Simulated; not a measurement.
# Ru2LaSi2, r2SCAN: a self-consistent calculation at fixed positions

Program: an electronic-structure code (development build), plane waves with its own PAW datasets. The cell is a known structure type with other elements put in, at an estimated volume. It was generated, and needn't be a real material.

## Input

Lengths are in Å, energies in eV and positions fractional. Keys for the starting density, mixing and convergence are left out.

```yaml
crystal:
  lattice:
    - [0.0, 4.209338, 0.0]
    - [4.209338, 0.0, 0.0]
    - [2.104669, 2.104669, -4.851354]
  atoms:
    - { symbol: Ru, position: [0.75, 0.25, 0.5] }
    - { symbol: Ru, position: [0.25, 0.75, 0.5] }
    - { symbol: La, position: [0.0, 0.0, 0.0] }
    - { symbol: Si, position: [0.375, 0.375, 0.25] }
    - { symbol: Si, position: [0.625, 0.625, 0.75] }
kpoints:
  mp_grid: { grid: [5, 5, 4], shift: [0.0, 0.0, 0.0] }
magnetization:
  spin_polarized: false
scf:
  occupations: { method: fermi_dirac }
  lower_state_search: "off"
hamiltonian:
  pseudopotentials: { kind: paw }
  xc: r2scan
basis:
  ecutwfc: 500
```

## Result

- Free energy: -19328.7086 eV per cell, -3865.7417 eV per atom (its zero depends on the PAW datasets)
- Energy extrapolated to zero smearing: -19328.6631 eV per cell
- Valence electrons: 51
- k-points at the start of the run: 33
- Spin: not polarised

Electrons near each atom are the smooth valence density's integral over a sphere (radii in Å: Ru 1.40, La 1.40, Si 1.40). The spheres may overlap, only waves up to 11 Å⁻¹ are summed, and the values aren't ionic charges.

| Atom | Electrons |
|---|---|
| Ru 1 | 15.41 |
| Ru 2 | 15.41 |
| La 3 | 8.27 |
| Si 4 | 3.90 |
| Si 5 | 3.90 |

Long-wave Fourier components of the smooth valence density, as its integral over the cell times exp(-iG·r), in electrons:

| h k l | d, Å | Re | Im |
|---|---|---|---|
| 0 0 1 | 4.851 | -19.1 | 0.00 |
| 0 1 0 | 3.862 | 3.09 | 0.00 |
| 0 1 1 | 3.862 | 3.09 | 0.00 |
| 1 0 0 | 3.862 | 3.09 | 0.00 |
| 1 0 1 | 3.862 | 3.09 | 0.00 |
| 1 1 1 | 2.977 | -13.2 | 0.00 |
| 1 -1 0 | 2.977 | -13.2 | 0.00 |
| 0 1 2 | 2.565 | 3.80 | 0.00 |
| 0 1 -1 | 2.565 | 3.80 | 0.00 |
| 1 0 2 | 2.565 | 3.80 | 0.00 |
| 1 0 -1 | 2.565 | 3.80 | 0.00 |
| 1 1 0 | 2.537 | 19.0 | 0.00 |
| 1 1 2 | 2.537 | 19.0 | 0.00 |
| 1 -1 1 | 2.537 | 19.0 | 0.00 |

This state isn't known to be the ground state.
